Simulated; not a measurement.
# PdMn, a composed functional: a self-consistent calculation at fixed positions

Program: an electronic-structure code (development build), plane waves with its own PAW datasets. The cell is a crystal's, with a point defect. It was generated, and needn't be a real material.

## Input

Lengths are in Å, energies in eV and positions fractional. Keys for the starting density, mixing and convergence are left out.

```yaml
crystal:
  lattice:
    - [0.004484, 3.061631, 3.027325]
    - [3.079079, -0.022333, 3.054142]
    - [3.055818, 3.065187, 0.000927]
  atoms:
    - { symbol: Pd, position: [0.496551, 0.516482, 0.502664] }
    - { symbol: Mn, position: [0.250708, 0.252178, 0.261236] }
kpoints:
  mp_grid: { grid: [3, 3, 3], shift: [0, 0, 0] }
magnetization:
  spin_polarized: false
scf:
  occupations: { method: fermi_dirac }
hamiltonian:
  pseudopotentials: { kind: paw }
  xc:
    exchange: pbe
    correlation: pbe
    exx: [{ coeff: 0.308, omega: 1.164 }, { coeff: 0.072 }]
basis:
  ecutwfc: 420
```

## Result

The hybrid ran on the mesh above. Its free energy and density were then corrected to a 5×5×5 mesh, by adding the change that a PBE run showed between the two meshes.

- Free energy: -10868.1649 eV per cell, -5434.0825 eV per atom (its zero depends on the PAW datasets)
- Valence electrons: 33
- k-points at the start of the run: 14
- Spin: not polarised

Electrons near each atom are the smooth valence density's integral over a sphere (radii in Å: Pd 1.40, Mn 1.40). The spheres may overlap, only waves up to 11 Å⁻¹ are summed, and the values aren't ionic charges.

| Atom | Electrons |
|---|---|
| Pd 1 | 17.13 |
| Mn 2 | 13.91 |

Long-wave Fourier components of the smooth valence density, as its integral over the cell times exp(-iG·r), in electrons:

| h k l | d, Å | Re | Im |
|---|---|---|---|
| 0 1 0 | 3.561 | -13.2 | -9.92 |
| 1 1 1 | 3.527 | -12.0 | 12.5 |
| 0 0 1 | 3.525 | -13.8 | -11.0 |
| 1 0 0 | 3.520 | -13.1 | -11.5 |
| 1 0 1 | 3.075 | 1.41 | 0.84 |
| 0 1 1 | 3.065 | 1.33 | -0.54 |
| 1 1 0 | 3.040 | 1.31 | -0.77 |
| 1 -1 0 | 2.177 | 16.5 | 1.12 |
| 0 1 -1 | 2.171 | 16.4 | -0.26 |
| 1 2 1 | 2.168 | 16.2 | -2.50 |
| 1 1 2 | 2.164 | 16.3 | -2.25 |
| 2 1 1 | 2.153 | 16.3 | -1.39 |
| 1 0 -1 | 2.149 | 16.3 | 0.85 |
| 1 -1 1 | 1.861 | -6.97 | -7.68 |

A later search on this cell and these settings reached a state 46 meV per atom lower, so the state above isn't the ground state.
